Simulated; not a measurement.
# Au3Ga3Rb3, a composed functional: a self-consistent calculation at fixed positions

Program: an electronic-structure code (development build), plane waves with its own PAW datasets. The cell is a known structure type with other elements put in, then strained and with its atoms displaced. It was generated, and needn't be a real material.

## Input

Lengths are in Å, energies in eV and positions fractional. Keys for the starting density, mixing and convergence are left out.

```yaml
crystal:
  lattice:
    - [8.968721, 0.034351, 0.304018]
    - [-4.454612, 7.349263, -0.363612]
    - [0.139206, -0.111879, 3.986461]
  atoms:
    - { symbol: Au, position: [0.98388, 0.977159, 0.016937] }
    - { symbol: Au, position: [0.343886, 0.668679, 0.508632] }
    - { symbol: Au, position: [0.686284, 0.333525, 0.433432] }
    - { symbol: Ga, position: [0.277859, 0.992314, 0.5262] }
    - { symbol: Ga, position: [0.715708, 0.733582, 0.476812] }
    - { symbol: Ga, position: [0.010055, 0.261073, 0.450233] }
    - { symbol: Rb, position: [0.59512, 0.978064, 0.074105] }
    - { symbol: Rb, position: [0.350007, 0.374024, 0.003507] }
    - { symbol: Rb, position: [0.984564, 0.587982, 0.052653] }
kpoints:
  mp_grid: { grid: [3, 3, 5], shift: [0.5, 0.0, 0.5] }
magnetization:
  spin_polarized: false
scf:
  occupations: { method: fermi_dirac, width: 0.0114 }
  lower_state_search: "off"
hamiltonian:
  pseudopotentials: { kind: paw }
  xc:
    exchange: { pbe: { weight: 1.0, kappa: 1.291, mu: 0.217 } }
    correlation: pbe
basis:
  ecutwfc: 420
```

## Result

- Free energy: -60637.5791 eV per cell, -6737.5088 eV per atom (its zero depends on the PAW datasets)
- Energy extrapolated to zero smearing: -60637.5776 eV per cell
- Valence electrons: 123
- k-points at the start of the run: 23
- Spin: not polarised

Electrons near each atom are the smooth valence density's integral over a sphere (radii in Å: Au 1.40, Ga 1.40, Rb 1.40). The spheres may overlap, only waves up to 11 Å⁻¹ are summed, and the values aren't ionic charges.

| Atom | Electrons |
|---|---|
| Au 1 | 17.72 |
| Au 2 | 17.80 |
| Au 3 | 17.79 |
| Ga 4 | 11.59 |
| Ga 5 | 11.62 |
| Ga 6 | 11.64 |
| Rb 7 | 7.54 |
| Rb 8 | 7.52 |
| Rb 9 | 7.52 |

Long-wave Fourier components of the smooth valence density, as its integral over the cell times exp(-iG·r), in electrons:

| h k l | d, Å | Re | Im |
|---|---|---|---|
| 1 0 0 | 7.685 | 5.01 | 1.36 |
| 1 -1 0 | 7.612 | 4.04 | 4.22 |
| 0 1 0 | 7.357 | 5.63 | 2.79 |
| 2 -1 0 | 4.476 | 26.5 | 5.09 |
| 1 1 0 | 4.321 | 19.9 | -12.8 |
| 1 -2 0 | 4.282 | 24.7 | -13.3 |
| 0 0 1 | 3.974 | -27.5 | -14.0 |
| 2 0 0 | 3.842 | -4.45 | 4.82 |
| 2 -2 0 | 3.806 | -0.49 | 8.90 |
| 0 2 0 | 3.679 | -3.30 | 6.34 |
| 1 -1 1 | 3.658 | 17.7 | -0.14 |
| 0 1 -1 | 3.584 | 20.6 | -2.58 |
| 1 0 1 | 3.574 | 28.0 | -1.62 |
| 1 0 -1 | 3.489 | 7.98 | 3.10 |

This state isn't known to be the ground state.
